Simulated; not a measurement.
# Tb2C2O8, a composed functional: a self-consistent calculation at fixed positions

Program: an electronic-structure code (development build), plane waves with its own PAW datasets. The cell is a known structure type with other elements put in, at an estimated volume. It was generated, and needn't be a real material.

## Input

Lengths are in Å, energies in eV and positions fractional. Keys for the starting density, mixing and convergence are left out.

```yaml
crystal:
  lattice:
    - [-3.317719, 3.317719, 2.89798]
    - [3.317719, -3.317719, 2.89798]
    - [3.317719, 3.317719, -2.89798]
  atoms:
    - { symbol: Tb, position: [0.0, 0.0, 0.0] }
    - { symbol: Tb, position: [0.75, 0.25, 0.5] }
    - { symbol: C, position: [0.5, 0.5, 0.0] }
    - { symbol: C, position: [0.25, 0.75, 0.5] }
    - { symbol: O, position: [0.5174, 0.3435, 0.1739] }
    - { symbol: O, position: [0.0935, 0.4196, 0.3261] }
    - { symbol: O, position: [0.1696, 0.3435, 0.8261] }
    - { symbol: O, position: [0.0935, 0.7674, 0.6739] }
    - { symbol: O, position: [0.2326, 0.9065, 0.3261] }
    - { symbol: O, position: [0.6565, 0.4826, 0.8261] }
    - { symbol: O, position: [0.5804, 0.9065, 0.6739] }
    - { symbol: O, position: [0.6565, 0.8304, 0.1739] }
kpoints:
  mp_grid: { grid: [4, 4, 4], shift: [0.5, 0.5, 0.5] }
magnetization:
  spin_polarized: false
scf:
  occupations: { method: fermi_dirac }
  lower_state_search: "off"
hamiltonian:
  pseudopotentials: { kind: paw }
  xc: { exchange: rpw86, correlation: lda }
basis:
  ecutwfc: 420
```

## Result

- Free energy: -25325.5840 eV per cell, -2110.4653 eV per atom (its zero depends on the PAW datasets)
- Energy extrapolated to zero smearing: -25325.2245 eV per cell
- Valence electrons: 94
- k-points at the start of the run: 11
- Spin: not polarised

Electrons near each atom are the smooth valence density's integral over a sphere (radii in Å: Tb 1.40, C 1.06, O 0.95). The spheres may overlap, only waves up to 11 Å⁻¹ are summed, and the values aren't ionic charges.

| Atom | Electrons |
|---|---|
| Tb 1 | 17.00 |
| Tb 2 | 17.00 |
| C 3 | 4.76 |
| C 4 | 4.76 |
| O 5 | 5.81 |
| O 6 | 5.81 |
| O 7 | 5.81 |
| O 8 | 5.81 |
| O 9 | 5.81 |
| O 10 | 5.81 |
| O 11 | 5.81 |
| O 12 | 5.81 |

Long-wave Fourier components of the smooth valence density, as its integral over the cell times exp(-iG·r), in electrons:

| h k l | d, Å | Re | Im |
|---|---|---|---|
| 0 1 0 | 4.365 | 7.89 | -7.89 |
| 0 1 -1 | 4.365 | 7.89 | 7.89 |
| 1 0 0 | 4.365 | 7.89 | 7.89 |
| 1 0 -1 | 4.365 | 7.89 | -7.89 |
| 1 -1 1 | 3.318 | 36.9 | 0.00 |
| 1 -1 -1 | 3.318 | 36.9 | 0.00 |
| 0 1 1 | 2.641 | 2.22 | 2.22 |
| 0 1 -2 | 2.641 | 2.22 | -2.22 |
| 1 0 1 | 2.641 | 2.22 | -2.22 |
| 1 0 -2 | 2.641 | 2.22 | 2.22 |
| 1 -2 0 | 2.641 | 2.22 | -2.22 |
| 1 -2 1 | 2.641 | 2.22 | 2.22 |
| 2 -1 0 | 2.641 | 2.22 | -2.22 |
| 2 -1 -1 | 2.641 | 2.22 | 2.22 |

A later search on this cell and these settings reached a state 10 meV per atom lower, so the state above isn't the ground state.
